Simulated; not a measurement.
# C3Si2NOH11, PBE: a self-consistent calculation at fixed positions

Program: an electronic-structure code (development build), plane waves with its own PAW datasets. The system is an isolated atom, molecule or cluster in a periodic box.

## Input

Lengths are in Å, energies in eV and positions fractional. Keys for the starting density, mixing and convergence are left out.

```yaml
crystal:
  lattice:
    - [15.787077, 0.0, 0.0]
    - [0.0, 17.491127, 0.0]
    - [0.0, 0.0, 15.0866]
  atoms:
    - { symbol: C, position: [0.414372819, 0.416875264, 0.532742261] }
    - { symbol: C, position: [0.492021438, 0.401961979, 0.513909378] }
    - { symbol: Si, position: [0.582068622, 0.461743113, 0.552445431] }
    - { symbol: C, position: [0.599349985, 0.547589945, 0.472597104] }
    - { symbol: "N", position: [0.521607337, 0.549493462, 0.417154721] }
    - { symbol: Si, position: [0.448160671, 0.616819376, 0.469157571] }
    - { symbol: O, position: [0.345577153, 0.363514654, 0.50057487] }
    - { symbol: H, position: [0.398825759, 0.45295599, 0.578730386] }
    - { symbol: H, position: [0.506924589, 0.354585319, 0.465494775] }
    - { symbol: H, position: [0.55002587, 0.495861342, 0.638377563] }
    - { symbol: H, position: [0.654422847, 0.425204095, 0.562057269] }
    - { symbol: H, position: [0.607465599, 0.595727691, 0.51284683] }
    - { symbol: H, position: [0.647016384, 0.529790847, 0.438159501] }
    - { symbol: H, position: [0.548866006, 0.579057121, 0.361622437] }
    - { symbol: H, position: [0.422514918, 0.583919315, 0.549584492] }
    - { symbol: H, position: [0.483306365, 0.688090236, 0.476093788] }
    - { symbol: H, position: [0.377635518, 0.62231576, 0.412934162] }
    - { symbol: H, position: [0.364538139, 0.311909764, 0.518132531] }
kpoints:
  mp_grid: { grid: [1, 1, 1], shift: [0.0, 0.0, 0.0] }
magnetization:
  spin_polarized: false
scf:
  occupations: { method: fixed }
  lower_state_search: "off"
hamiltonian:
  pseudopotentials: { kind: paw }
  xc: pbe
basis:
  ecutwfc: 420
```

## Result

- Free energy: -3147.6414 eV per cell, -174.8690 eV per atom (its zero depends on the PAW datasets)
- Valence electrons: 42
- k-points at the start of the run: 1
- Spin: not polarised

Electrons near each atom are the smooth valence density's integral over a sphere (radii in Å: C 1.06, Si 1.40, N 1.02, O 0.95, H 0.66). The spheres may overlap, only waves up to 11 Å⁻¹ are summed, and the values aren't ionic charges.

| Atom | Electrons |
|---|---|
| C 1 | 4.75 |
| C 2 | 4.59 |
| Si 3 | 4.37 |
| C 4 | 4.74 |
| N 5 | 5.26 |
| Si 6 | 4.52 |
| O 7 | 5.84 |
| H 8 | 1.04 |
| H 9 | 0.82 |
| H 10 | 0.72 |
| H 11 | 0.83 |
| H 12 | 0.94 |
| H 13 | 1.06 |
| H 14 | 0.88 |
| H 15 | 0.78 |
| H 16 | 0.80 |
| H 17 | 0.78 |
| H 18 | 1.00 |

Long-wave Fourier components of the smooth valence density, as its integral over the cell times exp(-iG·r), in electrons:

| h k l | d, Å | Re | Im |
|---|---|---|---|
| 0 1 0 | 17.491 | -34.0 | -3.60 |
| 1 0 0 | 15.787 | -34.4 | -3.32 |
| 0 0 1 | 15.087 | -38.7 | -1.39 |
| 1 1 0 | 11.719 | 23.4 | 2.17 |
| 1 -1 0 | 11.719 | 32.8 | -0.79 |
| 0 1 1 | 11.424 | 34.3 | 4.97 |
| 0 1 -1 | 11.424 | 27.9 | 2.89 |
| 1 0 1 | 10.907 | 31.8 | 5.08 |
| 1 0 -1 | 10.907 | 31.2 | 2.04 |
| 1 1 1 | 9.255 | -24.0 | -4.06 |
| 1 1 -1 | 9.255 | -17.8 | -1.58 |
| 1 -1 1 | 9.255 | -27.9 | -0.27 |
| 1 -1 -1 | 9.255 | -32.6 | 1.92 |
| 0 2 0 | 8.746 | 15.8 | 4.44 |

This state isn't known to be the ground state.
